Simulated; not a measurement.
# Ni2V2F6, r2SCAN +U: a self-consistent calculation at fixed positions

Program: an electronic-structure code (development build), plane waves with its own PAW datasets. The cell is a known structure type with other elements put in, at an estimated volume. It was generated, and needn't be a real material.

## Input

Lengths are in Å, energies in eV and positions fractional. Keys for the starting density, mixing and convergence are left out.

```yaml
crystal:
  lattice:
    - [5.40657673, 0.0, 0.0]
    - [2.70328786, -5.17043216, 0.0]
    - [0.0, 0.0, -5.45504341]
  atoms:
    - { symbol: Ni, position: [0.4267, 0.1466, 0.0] }
    - { symbol: Ni, position: [0.5733, 0.8534, 0.5] }
    - { symbol: V, position: [0.0686, 0.8628, 0.989] }
    - { symbol: V, position: [0.9314, 0.1372, 0.489] }
    - { symbol: F, position: [0.2333, 0.01, 0.736] }
    - { symbol: F, position: [0.7667, 0.99, 0.236] }
    - { symbol: F, position: [0.7567, 0.01, 0.736] }
    - { symbol: F, position: [0.2433, 0.99, 0.236] }
    - { symbol: F, position: [0.233, 0.534, 0.975] }
    - { symbol: F, position: [0.767, 0.466, 0.475] }
kpoints:
  mp_grid: { grid: [4, 4, 4], shift: [0.0, 0.0, 0.5] }
magnetization:
  spin_polarized: false
scf:
  occupations: { method: fermi_dirac }
  lower_state_search: "off"
hamiltonian:
  pseudopotentials: { kind: paw }
  xc: r2scan
  hubbard:
    projectors: all-electron-ortho-atomic
    sites: [{ species: Ni, l: d, u: 5.25, j: 0.4 }]
basis:
  ecutwfc: 500
```

## Result

- Free energy: -22374.4634 eV per cell, -2237.4463 eV per atom (its zero depends on the PAW datasets)
- Energy extrapolated to zero smearing: -22374.2776 eV per cell
- Valence electrons: 104
- k-points at the start of the run: 14
- Spin: not polarised

Electrons near each atom are the smooth valence density's integral over a sphere (radii in Å: Ni 1.38, V 1.40, F 0.96). The spheres may overlap, only waves up to 11 Å⁻¹ are summed, and the values aren't ionic charges.

| Atom | Electrons |
|---|---|
| Ni 1 | 17.62 |
| Ni 2 | 17.62 |
| V 3 | 13.15 |
| V 4 | 13.15 |
| F 5 | 6.79 |
| F 6 | 6.79 |
| F 7 | 6.79 |
| F 8 | 6.79 |
| F 9 | 6.80 |
| F 10 | 6.80 |

Eigenvalues of the Hubbard occupation matrices (for one spin):

- Ni 1 3d: 0.77 0.93 0.96 0.96 0.98
- Ni 2 3d: 0.77 0.93 0.96 0.96 0.98

Long-wave Fourier components of the smooth valence density, as its integral over the cell times exp(-iG·r), in electrons:

| h k l | d, Å | Re | Im |
|---|---|---|---|
| 0 1 0 | 5.170 | 46.8 | 0.00 |
| 1 0 0 | 4.791 | -6.45 | 0.00 |
| 1 1 0 | 4.791 | -6.45 | 0.00 |
| 0 1 1 | 3.753 | 0.08 | -6.83 |
| 0 1 -1 | 3.753 | -0.08 | -6.83 |
| 1 0 1 | 3.600 | 2.29 | -32.5 |
| 1 0 -1 | 3.600 | -2.29 | -32.5 |
| 1 1 1 | 3.600 | -2.29 | 32.5 |
| 1 1 -1 | 3.600 | 2.29 | 32.5 |
| 1 2 0 | 2.906 | -2.37 | 0.00 |
| 1 -1 0 | 2.906 | -2.37 | 0.00 |
| 0 0 2 | 2.728 | 31.1 | 1.69 |
| 2 1 0 | 2.703 | 31.5 | 0.00 |
| 0 2 0 | 2.585 | 19.8 | 0.00 |

This state isn't known to be the ground state.
